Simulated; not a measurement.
# Si2Bi2Nd, r2SCAN: a self-consistent calculation at fixed positions

Program: an electronic-structure code (development build), plane waves with its own PAW datasets. The cell is a known structure type with other elements put in, then strained and with its atoms displaced. It was generated, and needn't be a real material.

## Input

Lengths are in Å, energies in eV and positions fractional. Keys for the starting density, mixing and convergence are left out.

```yaml
crystal:
  lattice:
    - [-0.133594, 4.394638, 0.000388]
    - [4.590663, -0.133594, 0.028606]
    - [2.192233, 2.13003, -5.773189]
  atoms:
    - { symbol: Si, position: [0.362326, 0.370468, 0.2514] }
    - { symbol: Si, position: [0.598866, 0.604766, 0.762861] }
    - { symbol: Bi, position: [0.748346, 0.273935, 0.490956] }
    - { symbol: Bi, position: [0.253246, 0.759734, 0.50354] }
    - { symbol: Nd, position: [0.997838, 0.016879, 0.980679] }
kpoints:
  mp_grid: { grid: [5, 4, 3], shift: [0.5, 0.0, 0.5] }
magnetization:
  spin_polarized: false
scf:
  occupations: { method: fermi_dirac }
  lower_state_search: standard
hamiltonian:
  pseudopotentials: { kind: paw }
  xc: r2scan
basis:
  ecutwfc: 500
```

## Result

- Free energy: -33439.7020 eV per cell, -6687.9404 eV per atom (its zero depends on the PAW datasets)
- Energy extrapolated to zero smearing: -33439.5015 eV per cell
- Valence electrons: 52
- k-points at the start of the run: 31
- Spin: not polarised

Electrons near each atom are the smooth valence density's integral over a sphere (radii in Å: Si 1.40, Bi 1.40, Nd 1.40). The spheres may overlap, only waves up to 11 Å⁻¹ are summed, and the values aren't ionic charges.

| Atom | Electrons |
|---|---|
| Si 1 | 3.42 |
| Si 2 | 3.39 |
| Bi 3 | 13.13 |
| Bi 4 | 13.12 |
| Nd 5 | 11.49 |

Long-wave Fourier components of the smooth valence density, as its integral over the cell times exp(-iG·r), in electrons:

| h k l | d, Å | Re | Im |
|---|---|---|---|
| 0 0 1 | 5.787 | -13.5 | 0.92 |
| 0 1 0 | 4.280 | 4.99 | -1.14 |
| 0 1 1 | 4.244 | 6.24 | 0.03 |
| 1 0 0 | 4.105 | 5.55 | -0.26 |
| 1 0 1 | 4.103 | 7.06 | 0.99 |
| 1 -1 0 | 3.269 | -7.24 | -0.74 |
| 1 1 1 | 3.080 | -7.22 | 2.07 |
| 0 1 -1 | 2.970 | 8.94 | -1.47 |
| 0 1 2 | 2.934 | 8.24 | 0.80 |
| 1 0 -1 | 2.899 | 7.10 | -0.47 |
| 1 0 2 | 2.897 | 5.96 | 1.58 |
| 0 0 2 | 2.894 | 19.3 | 2.25 |
| 1 -1 1 | 2.856 | 20.8 | 3.24 |
| 1 -1 -1 | 2.836 | 20.9 | 1.22 |

This state isn't known to be the ground state.
